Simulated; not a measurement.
# YSn6Be6, a composed functional: a self-consistent calculation at fixed positions

Program: an electronic-structure code (development build), plane waves with its own PAW datasets. The cell is a known structure type with other elements put in, at an estimated volume, with no exact symmetry. It was generated, and needn't be a real material.

## Input

Lengths are in Å, energies in eV and positions fractional. Keys for the starting density, mixing and convergence are left out.

```yaml
crystal:
  lattice:
    - [2.60411519, 4.6208851, -0.02965322]
    - [-2.61891759, 4.62943072, 0.00466862]
    - [-0.05600066, -0.02353579, 8.60484905]
  atoms:
    - { symbol: "Y", position: [0.058856, 0.935456, 0.010671] }
    - { symbol: Sn, position: [0.33777, 0.242461, 0.476131] }
    - { symbol: Sn, position: [0.599427, 0.640654, 0.49365] }
    - { symbol: Sn, position: [0.30695, 0.3393, 0.021516] }
    - { symbol: Sn, position: [0.684061, 0.606861, 0.98935] }
    - { symbol: Sn, position: [0.027496, 0.030319, 0.672651] }
    - { symbol: Sn, position: [0.953052, 0.016222, 0.389937] }
    - { symbol: Be, position: [0.478747, 0.61562, 0.799229] }
    - { symbol: Be, position: [0.49317, 0.951939, 0.759438] }
    - { symbol: Be, position: [0.038968, 0.520378, 0.760166] }
    - { symbol: Be, position: [0.001207, 0.564574, 0.279608] }
    - { symbol: Be, position: [0.526867, 0.96762, 0.260812] }
    - { symbol: Be, position: [0.555665, 0.480447, 0.260285] }
kpoints:
  mp_grid: { grid: [4, 4, 2], shift: [0.5, 0.0, 0.5] }
magnetization:
  spin_polarized: false
scf:
  occupations: { method: fermi_dirac, width: 0.0524 }
  lower_state_search: "off"
hamiltonian:
  pseudopotentials: { kind: paw }
  xc: { exchange: { slater: 0.73, b88: 0.27 }, correlation: lda }
basis:
  ecutwfc: 420
```

## Result

- Free energy: -39956.8881 eV per cell, -3073.6068 eV per atom (its zero depends on the PAW datasets)
- Energy extrapolated to zero smearing: -39956.8629 eV per cell
- Valence electrons: 107
- k-points at the start of the run: 16
- Spin: not polarised

Electrons near each atom are the smooth valence density's integral over a sphere (radii in Å: Y 1.40, Sn 1.40, Be 1.31). The spheres may overlap, only waves up to 11 Å⁻¹ are summed, and the values aren't ionic charges.

| Atom | Electrons |
|---|---|
| Y 1 | 9.16 |
| Sn 2 | 12.65 |
| Sn 3 | 12.59 |
| Sn 4 | 12.59 |
| Sn 5 | 12.80 |
| Sn 6 | 12.64 |
| Sn 7 | 12.65 |
| Be 8 | 2.61 |
| Be 9 | 2.03 |
| Be 10 | 1.66 |
| Be 11 | 1.90 |
| Be 12 | 1.99 |
| Be 13 | 1.97 |

Long-wave Fourier components of the smooth valence density, as its integral over the cell times exp(-iG·r), in electrons:

| h k l | d, Å | Re | Im |
|---|---|---|---|
| 0 0 1 | 8.604 | -5.91 | -0.85 |
| 1 1 0 | 4.625 | 8.01 | -9.48 |
| 0 1 0 | 4.554 | 5.78 | -2.98 |
| 1 0 0 | 4.542 | 3.16 | -4.52 |
| 0 0 2 | 4.302 | 37.9 | 4.91 |
| 1 1 -1 | 4.083 | -12.5 | 0.15 |
| 1 1 1 | 4.065 | 2.06 | 7.03 |
| 1 0 -1 | 4.040 | -1.35 | -5.09 |
| 0 1 1 | 4.040 | -15.5 | 7.15 |
| 0 1 -1 | 4.011 | -11.1 | 2.11 |
| 1 0 1 | 3.993 | 1.12 | 1.71 |
| 1 1 -2 | 3.159 | -8.36 | -3.44 |
| 1 0 -2 | 3.145 | -8.94 | -1.32 |
| 1 1 2 | 3.142 | -11.3 | -3.86 |

This state isn't known to be the ground state.
